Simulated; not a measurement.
# ZnNMn3, PBE: a self-consistent calculation at fixed positions

Program: an electronic-structure code (development build), plane waves with its own PAW datasets. The cell is a known structure type with other elements put in, then strained and with its atoms displaced. It was generated, and needn't be a real material.

## Input

Lengths are in Å, energies in eV and positions fractional. Keys for the starting density, mixing and convergence are left out.

```yaml
crystal:
  lattice:
    - [3.995332, 0.007385, 0.017097]
    - [0.007385, 4.009494, 0.012317]
    - [0.017097, 0.012317, 3.886368]
  atoms:
    - { symbol: Zn, position: [0.98979, 0.019611, 0.021639] }
    - { symbol: "N", position: [0.499654, 0.488243, 0.486145] }
    - { symbol: Mn, position: [0.005768, 0.498957, 0.506125] }
    - { symbol: Mn, position: [0.508389, 0.004285, 0.49519] }
    - { symbol: Mn, position: [0.506414, 0.513344, 0.002227] }
kpoints:
  mp_grid: { grid: [5, 5, 5], shift: [0.0, 0.0, 0.0] }
magnetization:
  spin_polarized: false
scf:
  occupations: { method: gaussian, width: 0.0441 }
  lower_state_search: "off"
hamiltonian:
  pseudopotentials: { kind: paw }
  xc: pbe
basis:
  ecutwfc: 420
```

## Result

- Free energy: -15399.0480 eV per cell, -3079.8096 eV per atom (its zero depends on the PAW datasets)
- Energy extrapolated to zero smearing: -15399.0397 eV per cell
- Valence electrons: 62
- k-points at the start of the run: 63
- Spin: not polarised

Electrons near each atom are the smooth valence density's integral over a sphere (radii in Å: Zn 1.40, N 1.02, Mn 1.40). The spheres may overlap, only waves up to 11 Å⁻¹ are summed, and the values aren't ionic charges.

| Atom | Electrons |
|---|---|
| Zn 1 | 11.28 |
| N 2 | 5.08 |
| Mn 3 | 14.71 |
| Mn 4 | 14.72 |
| Mn 5 | 14.86 |

Long-wave Fourier components of the smooth valence density, as its integral over the cell times exp(-iG·r), in electrons:

| h k l | d, Å | Re | Im |
|---|---|---|---|
| 0 1 0 | 4.009 | -6.30 | -0.88 |
| 1 0 0 | 3.995 | -6.27 | 1.30 |
| 0 0 1 | 3.886 | -6.24 | -1.71 |
| 1 1 0 | 2.835 | 1.21 | -0.38 |
| 1 -1 0 | 2.825 | 1.12 | 2.42 |
| 0 1 1 | 2.799 | 0.99 | -0.93 |
| 1 0 1 | 2.798 | 1.27 | 0.78 |
| 0 1 -1 | 2.782 | 1.28 | 1.78 |
| 1 0 -1 | 2.774 | 1.04 | 0.75 |
| 1 1 1 | 2.302 | 29.9 | -3.99 |
| 1 -1 1 | 2.287 | 29.9 | -0.08 |
| 1 -1 -1 | 2.283 | 29.5 | 2.63 |
| 1 1 -1 | 2.279 | 29.7 | -1.22 |
| 0 2 0 | 2.005 | 30.6 | -2.81 |

This state isn't known to be the ground state.
